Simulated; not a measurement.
# SH, PBE: a self-consistent calculation at fixed positions

Program: an electronic-structure code (development build), plane waves with its own PAW datasets. The system is an isolated atom, molecule or cluster in a periodic box.

## Input

Lengths are in Å, energies in eV and positions fractional. Keys for the starting density, mixing and convergence are left out.

```yaml
crystal:
  lattice:
    - [11.780561, 0.0, 0.0]
    - [0.0, 12.173663, 0.0]
    - [0.0, 0.0, 12.202429]
  atoms:
    - { symbol: S, position: [0.471806593, 0.539619975, 0.475412664], spin: 1.0 }
    - { symbol: H, position: [0.528193407, 0.460380025, 0.524587336] }
kpoints:
  mp_grid: { grid: [1, 1, 1], shift: [0.0, 0.0, 0.0] }
magnetization:
  spin_polarized: true
scf:
  occupations: { method: gaussian, width: 0.147 }
hamiltonian:
  pseudopotentials: { kind: paw }
  xc: pbe
basis:
  ecutwfc: 420
```

## Result

- Free energy: -916.3965 eV per cell, -458.1982 eV per atom (its zero depends on the PAW datasets)
- Energy extrapolated to zero smearing: -916.3910 eV per cell
- Valence electrons: 7
- k-points at the start of the run: 1
- Spin: collinear
- Total spin moment of the cell: about 1.0 μB

Electrons near each atom are the smooth valence density's integral over a sphere (radii in Å: S 1.32, H 0.66). The spheres may overlap, only waves up to 11 Å⁻¹ are summed, and the values aren't ionic charges. The spin moments are the program's own, from other spheres that don't overlap.

| Atom | Electrons | Spin moment, μB |
|---|---|---|
| S 1 | 5.19 | 0.12 |
| H 2 | 0.79 | -0.01 |

Long-wave Fourier components of the smooth valence density, as its integral over the cell times exp(-iG·r), in electrons:

| h k l | d, Å | Re | Im |
|---|---|---|---|
| 0 0 1 | 12.202 | -6.58 | -0.76 |
| 0 1 0 | 12.174 | -6.46 | 1.22 |
| 1 0 0 | 11.781 | -6.50 | -0.86 |
| 0 1 1 | 8.618 | 6.33 | -0.44 |
| 0 1 -1 | 8.618 | 5.82 | -1.82 |
| 1 0 1 | 8.475 | 5.99 | 1.51 |
| 1 0 -1 | 8.475 | 6.23 | 0.10 |
| 1 1 0 | 8.466 | 6.24 | -0.33 |
| 1 -1 0 | 8.466 | 5.76 | 1.92 |
| 1 1 1 | 6.956 | -6.00 | -0.36 |
| 1 1 -1 | 6.956 | -5.75 | 0.96 |
| 1 -1 1 | 6.956 | -5.06 | -2.41 |
| 1 -1 -1 | 6.956 | -5.77 | -1.17 |
| 0 0 2 | 6.101 | 5.48 | 1.26 |

This state isn't known to be the ground state.
